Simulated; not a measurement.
# Sb2Na6, a composed functional: a self-consistent calculation at fixed positions

Program: an electronic-structure code (development build), plane waves with its own PAW datasets. The cell is strained, with displaced atoms. It was generated, and needn't be a real material.

## Input

Lengths are in Å, energies in eV and positions fractional. Keys for the starting density, mixing and convergence are left out.

```yaml
crystal:
  lattice:
    - [5.243202, -0.079131, 0.025491]
    - [-2.69013, 4.68088, 0.024655]
    - [0.045203, 0.076583, 9.353871]
  atoms:
    - { symbol: Sb, position: [0.349247, 0.703856, 0.24292] }
    - { symbol: Sb, position: [0.665962, 0.324125, 0.758293] }
    - { symbol: Na, position: [0.996205, 0.007865, 0.238689] }
    - { symbol: Na, position: [0.963837, 0.986418, 0.755244] }
    - { symbol: Na, position: [0.329806, 0.665511, 0.578471] }
    - { symbol: Na, position: [0.679111, 0.406886, 0.063789] }
    - { symbol: Na, position: [0.330036, 0.649591, 0.882383] }
    - { symbol: Na, position: [0.676187, 0.33773, 0.414584] }
kpoints:
  mp_grid: { grid: [4, 4, 2], shift: [0.5, 0.0, 0.0] }
magnetization:
  spin_polarized: false
scf:
  occupations: { method: fermi_dirac }
  lower_state_search: "off"
hamiltonian:
  pseudopotentials: { kind: paw }
  xc: { exchange: slater, correlation: none }
basis:
  ecutwfc: 420
```

## Result

- Free energy: -21074.5307 eV per cell, -2634.3163 eV per atom (its zero depends on the PAW datasets)
- Energy extrapolated to zero smearing: -21074.5297 eV per cell
- Valence electrons: 84
- k-points at the start of the run: 16
- Spin: not polarised

Electrons near each atom are the smooth valence density's integral over a sphere (radii in Å: Sb 1.40, Na 1.40). The spheres may overlap, only waves up to 11 Å⁻¹ are summed, and the values aren't ionic charges.

| Atom | Electrons |
|---|---|
| Sb 1 | 13.10 |
| Sb 2 | 13.14 |
| Na 3 | 8.33 |
| Na 4 | 8.33 |
| Na 5 | 8.27 |
| Na 6 | 8.30 |
| Na 7 | 8.29 |
| Na 8 | 8.25 |

Long-wave Fourier components of the smooth valence density, as its integral over the cell times exp(-iG·r), in electrons:

| h k l | d, Å | Re | Im |
|---|---|---|---|
| 0 0 1 | 9.353 | 1.58 | 2.07 |
| 0 0 2 | 4.676 | -25.1 | 2.08 |
| 0 1 0 | 4.639 | -12.3 | 3.05 |
| 1 -1 0 | 4.623 | -10.8 | 0.50 |
| 1 0 0 | 4.506 | -11.8 | 2.84 |
| 0 1 1 | 4.184 | 6.00 | -1.78 |
| 1 -1 1 | 4.146 | 7.68 | -2.84 |
| 1 -1 -1 | 4.143 | -0.54 | -1.17 |
| 0 1 -1 | 4.129 | -9.70 | 2.56 |
| 1 0 1 | 4.086 | -6.07 | 1.12 |
| 1 0 -1 | 4.033 | 7.12 | 1.98 |
| 0 1 2 | 3.321 | -11.2 | -3.44 |
| 1 -1 2 | 3.289 | -6.81 | -7.73 |
| 1 -1 -2 | 3.287 | -7.74 | -1.70 |

This state isn't known to be the ground state.
